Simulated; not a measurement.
# Ti2O2Br2Cl, r2SCAN: a self-consistent calculation at fixed positions

Program: an electronic-structure code (development build), plane waves with its own PAW datasets. The cell is a crystal's, with a point defect. It was generated, and needn't be a real material.

## Input

Lengths are in Å, energies in eV and positions fractional. Keys for the starting density, mixing and convergence are left out.

```yaml
crystal:
  lattice:
    - [3.939031, 0.043014, -0.062778]
    - [0.039607, 3.691463, 0.045596]
    - [-0.141387, 0.111526, 9.175787]
  atoms:
    - { symbol: Ti, position: [0.235823, 0.773377, 0.124292] }
    - { symbol: Ti, position: [0.716005, 0.240357, 0.902483] }
    - { symbol: O, position: [0.221345, 0.261476, 0.939753] }
    - { symbol: O, position: [0.771832, 0.734967, 0.064946] }
    - { symbol: Br, position: [0.284296, 0.21816, 0.349402] }
    - { symbol: Br, position: [0.806063, 0.790996, 0.674525] }
    - { symbol: Cl, position: [0.760452, 0.7731, 0.401469] }
kpoints:
  mp_grid: { grid: [5, 5, 2], shift: [0.5, 0.5, 0.5] }
magnetization:
  spin_polarized: false
scf:
  occupations: { method: fermi_dirac }
  lower_state_search: "off"
hamiltonian:
  pseudopotentials: { kind: paw }
  xc: r2scan
basis:
  ecutwfc: 500
```

## Result

- Free energy: -12819.4773 eV per cell, -1831.3539 eV per atom (its zero depends on the PAW datasets)
- Energy extrapolated to zero smearing: -12819.3666 eV per cell
- Valence electrons: 57
- k-points at the start of the run: 25
- Spin: not polarised

Electrons near each atom are the smooth valence density's integral over a sphere (radii in Å: Ti 1.40, O 0.95, Br 1.40, Cl 1.28). The spheres may overlap, only waves up to 11 Å⁻¹ are summed, and the values aren't ionic charges.

| Atom | Electrons |
|---|---|
| Ti 1 | 10.78 |
| Ti 2 | 10.77 |
| O 3 | 5.68 |
| O 4 | 5.69 |
| Br 5 | 6.11 |
| Br 6 | 6.09 |
| Cl 7 | 6.28 |

Long-wave Fourier components of the smooth valence density, as its integral over the cell times exp(-iG·r), in electrons:

| h k l | d, Å | Re | Im |
|---|---|---|---|
| 0 0 1 | 9.170 | 15.8 | -4.84 |
| 0 0 2 | 4.585 | 8.00 | 4.80 |
| 1 0 0 | 3.937 | 1.51 | 4.41 |
| 0 1 0 | 3.690 | 3.27 | 4.36 |
| 1 0 -1 | 3.660 | 10.5 | -2.54 |
| 1 0 1 | 3.577 | -9.74 | -2.07 |
| 0 1 1 | 3.453 | 9.38 | -4.40 |
| 0 1 -1 | 3.394 | -10.9 | -3.23 |
| 0 0 3 | 3.057 | 3.29 | -3.07 |
| 1 0 -2 | 3.035 | 6.22 | 5.71 |
| 1 0 2 | 2.941 | -5.82 | -0.41 |
| 0 1 2 | 2.910 | 20.3 | -2.30 |
| 0 1 -2 | 2.840 | -21.4 | -1.95 |
| 1 1 0 | 2.723 | -2.52 | 3.12 |

This state isn't known to be the ground state.
